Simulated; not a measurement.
# In2Na2S4Ga, r2SCAN: a self-consistent calculation at fixed positions

Program: an electronic-structure code (development build), plane waves with its own PAW datasets. The cell is a crystal's, with a point defect. It was generated, and needn't be a real material.

## Input

Lengths are in Å, energies in eV and positions fractional. Keys for the starting density, mixing and convergence are left out.

```yaml
crystal:
  lattice:
    - [5.87261, 3.12513, -0.006058]
    - [-2.063221, 3.308182, -0.073877]
    - [0.111959, -2.289534, 7.194195]
  atoms:
    - { symbol: In, position: [0.017271, 0.985829, 0.02519] }
    - { symbol: In, position: [0.489406, 0.494153, 0.022689] }
    - { symbol: Na, position: [0.231706, 0.789678, 0.488749] }
    - { symbol: Na, position: [0.762435, 0.258633, 0.510128] }
    - { symbol: S, position: [0.127758, 0.309445, 0.756122] }
    - { symbol: S, position: [0.618036, 0.874157, 0.781743] }
    - { symbol: S, position: [0.352385, 0.106242, 0.195275] }
    - { symbol: S, position: [0.865602, 0.545735, 0.224026] }
    - { symbol: Ga, position: [0.141763, 0.544045, 0.108645] }
kpoints:
  mp_grid: { grid: [3, 5, 3], shift: [0.0, 0.0, 0.5] }
magnetization:
  spin_polarized: false
scf:
  occupations: { method: fermi_dirac }
  lower_state_search: "off"
hamiltonian:
  pseudopotentials: { kind: paw }
  xc: r2scan
total_charge: -1
basis:
  ecutwfc: 500
```

## Result

- Free energy: -21605.2290 eV per cell, -2400.5810 eV per atom (its zero depends on the PAW datasets)
- Energy extrapolated to zero smearing: -21605.1620 eV per cell
- Valence electrons: 82
- k-points at the start of the run: 23
- Spin: not polarised

Electrons near each atom are the smooth valence density's integral over a sphere (radii in Å: In 1.40, Na 1.40, S 1.32, Ga 1.40). The spheres may overlap, only waves up to 11 Å⁻¹ are summed, and the values aren't ionic charges.

| Atom | Electrons |
|---|---|
| In 1 | 12.17 |
| In 2 | 11.59 |
| Na 3 | 8.35 |
| Na 4 | 8.25 |
| S 5 | 5.37 |
| S 6 | 5.28 |
| S 7 | 5.69 |
| S 8 | 5.60 |
| Ga 9 | 13.43 |

Long-wave Fourier components of the smooth valence density, as its integral over the cell times exp(-iG·r), in electrons:

| h k l | d, Å | Re | Im |
|---|---|---|---|
| 0 0 1 | 7.152 | 19.5 | -10.6 |
| 1 0 0 | 6.555 | 9.10 | -11.6 |
| 1 0 -1 | 5.260 | 9.63 | -3.62 |
| 1 0 1 | 4.495 | -3.52 | -13.4 |
| 0 1 -1 | 3.787 | -10.7 | -5.21 |
| 0 1 0 | 3.717 | -7.77 | 1.11 |
| 0 0 2 | 3.576 | 19.8 | -16.5 |
| 1 -1 0 | 3.399 | -4.99 | 1.90 |
| 1 0 -2 | 3.369 | 9.52 | 3.45 |
| 1 -1 1 | 3.323 | 14.5 | 9.44 |
| 2 0 0 | 3.277 | -0.57 | -10.6 |
| 1 1 -1 | 3.237 | -7.34 | 9.29 |
| 2 0 -1 | 3.174 | 21.7 | -6.76 |
| 1 1 0 | 3.090 | 14.7 | 3.97 |

This state isn't known to be the ground state.
